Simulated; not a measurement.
# ZnFeSb, r2SCAN: a self-consistent calculation at fixed positions

Program: an electronic-structure code (development build), plane waves with its own PAW datasets. The cell is strained, with displaced atoms. It was generated, and needn't be a real material.

## Input

Lengths are in Å, energies in eV and positions fractional. Keys for the starting density, mixing and convergence are left out.

```yaml
crystal:
  lattice:
    - [-0.031784, 2.780569, 2.800074]
    - [2.740602, 0.003333, 2.764958]
    - [2.722304, 2.727154, 0.021631]
  atoms:
    - { symbol: Zn, position: [0.727624, 0.771173, 0.749032] }
    - { symbol: Fe, position: [0.292002, 0.275833, 0.231197] }
    - { symbol: Sb, position: [0.012211, 0.023406, 0.996263] }
kpoints:
  mp_grid: { grid: [6, 6, 6], shift: [0.0, 0.5, 0.5] }
magnetization:
  spin_polarized: false
scf:
  occupations: { method: fermi_dirac }
  lower_state_search: "off"
hamiltonian:
  pseudopotentials: { kind: paw }
  xc: r2scan
basis:
  ecutwfc: 500
```

## Result

- Free energy: -14306.9921 eV per cell, -4768.9974 eV per atom (its zero depends on the PAW datasets)
- Energy extrapolated to zero smearing: -14306.9513 eV per cell
- Valence electrons: 43
- k-points at the start of the run: 108
- Spin: not polarised

Electrons near each atom are the smooth valence density's integral over a sphere (radii in Å: Zn 1.40, Fe 1.40, Sb 1.40). The spheres may overlap, only waves up to 11 Å⁻¹ are summed, and the values aren't ionic charges.

| Atom | Electrons |
|---|---|
| Zn 1 | 12.12 |
| Fe 2 | 16.43 |
| Sb 3 | 14.00 |

Long-wave Fourier components of the smooth valence density, as its integral over the cell times exp(-iG·r), in electrons:

| h k l | d, Å | Re | Im |
|---|---|---|---|
| 1 0 0 | 3.230 | 4.99 | -3.66 |
| 1 1 1 | 3.180 | 12.9 | 0.82 |
| 0 1 0 | 3.176 | 8.43 | -4.53 |
| 0 0 1 | 3.147 | 10.6 | -2.93 |
| 1 1 0 | 2.771 | -9.97 | 2.65 |
| 1 0 1 | 2.751 | -10.5 | -0.02 |
| 0 1 1 | 2.747 | -10.7 | 0.48 |
| 2 1 1 | 1.973 | 18.7 | -5.10 |
| 1 -1 0 | 1.962 | 19.9 | 1.25 |
| 1 0 -1 | 1.955 | 19.5 | -2.80 |
| 1 2 1 | 1.946 | 18.8 | -6.39 |
| 0 1 -1 | 1.933 | 19.5 | -4.06 |
| 1 1 2 | 1.927 | 19.7 | -2.39 |
| 2 1 0 | 1.683 | 9.63 | -1.36 |

This state isn't known to be the ground state.
